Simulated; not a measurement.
# Cs4Br11Cd4, r2SCAN: a self-consistent calculation at fixed positions

Program: an electronic-structure code (development build), plane waves with its own PAW datasets. The cell is a crystal's, with a point defect. It was generated, and needn't be a real material.

## Input

Lengths are in Å, energies in eV and positions fractional. Keys for the starting density, mixing and convergence are left out.

```yaml
crystal:
  lattice:
    - [7.816227, 0.054176, -0.039037]
    - [-3.861196, 6.746209, -0.034533]
    - [-0.066801, -0.106803, 13.498668]
  atoms:
    - { symbol: Cs, position: [0.623751, 0.295229, 0.138279] }
    - { symbol: Cs, position: [0.687731, 0.344743, 0.634529] }
    - { symbol: Cs, position: [0.358848, 0.633882, 0.370532] }
    - { symbol: Cs, position: [0.31164, 0.661433, 0.875694] }
    - { symbol: Br, position: [0.179931, 0.829348, 0.137445] }
    - { symbol: Br, position: [0.153848, 0.797497, 0.623154] }
    - { symbol: Br, position: [0.337924, 0.16553, 0.376567] }
    - { symbol: Br, position: [0.32911, 0.170019, 0.890964] }
    - { symbol: Br, position: [0.155751, 0.342956, 0.116785] }
    - { symbol: Br, position: [0.145374, 0.299734, 0.614077] }
    - { symbol: Br, position: [0.832535, 0.186795, 0.38337] }
    - { symbol: Br, position: [0.684995, 0.829545, 0.112576] }
    - { symbol: Br, position: [0.639784, 0.797927, 0.633483] }
    - { symbol: Br, position: [0.816091, 0.681807, 0.380606] }
    - { symbol: Br, position: [0.864816, 0.646343, 0.874943] }
    - { symbol: Cd, position: [0.968841, 0.983296, 0.011972] }
    - { symbol: Cd, position: [0.996412, 0.993512, 0.508382] }
    - { symbol: Cd, position: [0.018078, 0.017133, 0.228713] }
    - { symbol: Cd, position: [0.001874, 0.008699, 0.718944] }
kpoints:
  mp_grid: { grid: [3, 3, 2], shift: [0.0, 0.5, 0.5] }
magnetization:
  spin_polarized: false
scf:
  occupations: { method: fermi_dirac, width: 0.0336 }
  lower_state_search: "off"
hamiltonian:
  pseudopotentials: { kind: paw }
  xc: r2scan
basis:
  ecutwfc: 500
```

## Result

- Free energy: -86562.3465 eV per cell, -4555.9130 eV per atom (its zero depends on the PAW datasets)
- Energy extrapolated to zero smearing: -86562.3402 eV per cell
- Valence electrons: 193
- k-points at the start of the run: 9
- Spin: not polarised

Electrons near each atom are the smooth valence density's integral over a sphere (radii in Å: Cs 1.40, Br 1.40, Cd 1.40). The spheres may overlap, only waves up to 11 Å⁻¹ are summed, and the values aren't ionic charges.

| Atom | Electrons |
|---|---|
| Cs 1 | 6.67 |
| Cs 2 | 6.67 |
| Cs 3 | 6.68 |
| Cs 4 | 6.67 |
| Br 5 | 6.11 |
| Br 6 | 6.10 |
| Br 7 | 6.08 |
| Br 8 | 6.05 |
| Br 9 | 6.11 |
| Br 10 | 6.23 |
| Br 11 | 6.07 |
| Br 12 | 6.20 |
| Br 13 | 6.09 |
| Br 14 | 6.10 |
| Br 15 | 6.07 |
| Cd 16 | 18.67 |
| Cd 17 | 18.62 |
| Cd 18 | 18.54 |
| Cd 19 | 18.68 |

Long-wave Fourier components of the smooth valence density, as its integral over the cell times exp(-iG·r), in electrons:

| h k l | d, Å | Re | Im |
|---|---|---|---|
| 0 0 1 | 13.497 | -5.84 | -5.57 |
| 1 0 0 | 6.810 | 67.7 | -3.91 |
| 0 1 0 | 6.772 | 64.4 | 3.89 |
| 0 0 2 | 6.748 | 2.68 | -21.6 |
| 1 -1 0 | 6.729 | 73.0 | -2.95 |
| 1 0 -1 | 6.120 | -3.89 | -4.59 |
| 0 1 -1 | 6.092 | 4.76 | 8.30 |
| 1 0 1 | 6.040 | -2.19 | -1.69 |
| 1 -1 -1 | 6.024 | -4.54 | -1.36 |
| 1 -1 1 | 6.021 | 1.56 | -4.02 |
| 0 1 1 | 6.015 | -7.20 | 0.05 |
| 1 0 -2 | 4.833 | -3.20 | 21.7 |
| 0 1 -2 | 4.818 | 7.34 | 22.4 |
| 1 -1 -2 | 4.766 | 0.76 | 14.2 |

This state isn't known to be the ground state.
